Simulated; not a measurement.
# Fe2Cl2O2, a composed functional: a self-consistent calculation at fixed positions

Program: an electronic-structure code (development build), plane waves with its own PAW datasets. The cell is strained, with displaced atoms. It was generated, and needn't be a real material.

## Input

Lengths are in Å, energies in eV and positions fractional. Keys for the starting density, mixing and convergence are left out.

```yaml
crystal:
  lattice:
    - [3.851385, -0.016392, -0.119901]
    - [-0.03344, 7.696478, -0.237163]
    - [-0.105512, -0.102306, 3.383539]
  atoms:
    - { symbol: Fe, position: [0.974278, 0.112986, 0.508329], spin: 4.0 }
    - { symbol: Fe, position: [0.51795, 0.880954, 0.996341], spin: 4.0 }
    - { symbol: Cl, position: [0.039098, 0.295431, 0.06319] }
    - { symbol: Cl, position: [0.506361, 0.700414, 0.470475] }
    - { symbol: O, position: [0.018868, 0.893146, 0.972331] }
    - { symbol: O, position: [0.516219, 0.096127, 0.485715] }
kpoints:
  mp_grid: { grid: [5, 3, 5], shift: [0, 0, 0] }
magnetization:
  spin_polarized: true
scf:
  occupations: { method: fermi_dirac }
hamiltonian:
  pseudopotentials: { kind: paw }
  xc:
    exchange: pbe
    correlation: pbe
    exx: { coeff: 0.192, omega: 0.336 }
basis:
  ecutwfc: 420
```

## Result

- Free energy: -12253.9216 eV per cell, -2042.3203 eV per atom (its zero depends on the PAW datasets)
- Energy extrapolated to zero smearing: -12253.9206 eV per cell
- Valence electrons: 58
- k-points at the start of the run: 38
- Spin: collinear
- Total spin moment of the cell: about 10.0 μB

Electrons near each atom are the smooth valence density's integral over a sphere (radii in Å: Fe 1.40, Cl 1.28, O 0.95). The spheres may overlap, only waves up to 11 Å⁻¹ are summed, and the values aren't ionic charges. The spin moments are the program's own, from other spheres that don't overlap.

| Atom | Electrons | Spin moment, μB |
|---|---|---|
| Fe 1 | 15.92 | 3.62 |
| Fe 2 | 15.77 | 3.82 |
| Cl 3 | 6.38 | 0.21 |
| Cl 4 | 6.39 | 0.22 |
| O 5 | 5.68 | 0.48 |
| O 6 | 5.72 | 0.46 |

Long-wave Fourier components of the smooth valence density, as its integral over the cell times exp(-iG·r), in electrons:

| h k l | d, Å | Re | Im |
|---|---|---|---|
| 0 1 0 | 7.685 | 27.7 | 0.69 |
| 1 0 0 | 3.846 | -0.20 | 2.45 |
| 0 2 0 | 3.843 | -1.94 | 0.11 |
| 1 -1 0 | 3.455 | 0.31 | 20.4 |
| 1 1 0 | 3.423 | 0.07 | -15.0 |
| 0 0 1 | 3.374 | -0.30 | -1.07 |
| 0 1 -1 | 3.162 | 0.92 | 12.3 |
| 0 1 1 | 3.022 | -1.58 | 15.2 |
| 1 -2 0 | 2.734 | -1.61 | 10.5 |
| 1 2 0 | 2.703 | 2.07 | -8.68 |
| 1 0 -1 | 2.619 | -6.77 | -2.96 |
| 0 2 -1 | 2.616 | -0.79 | 29.6 |
| 0 3 0 | 2.562 | -10.3 | -0.79 |
| 1 1 -1 | 2.510 | -11.1 | -2.35 |

This state isn't known to be the ground state.
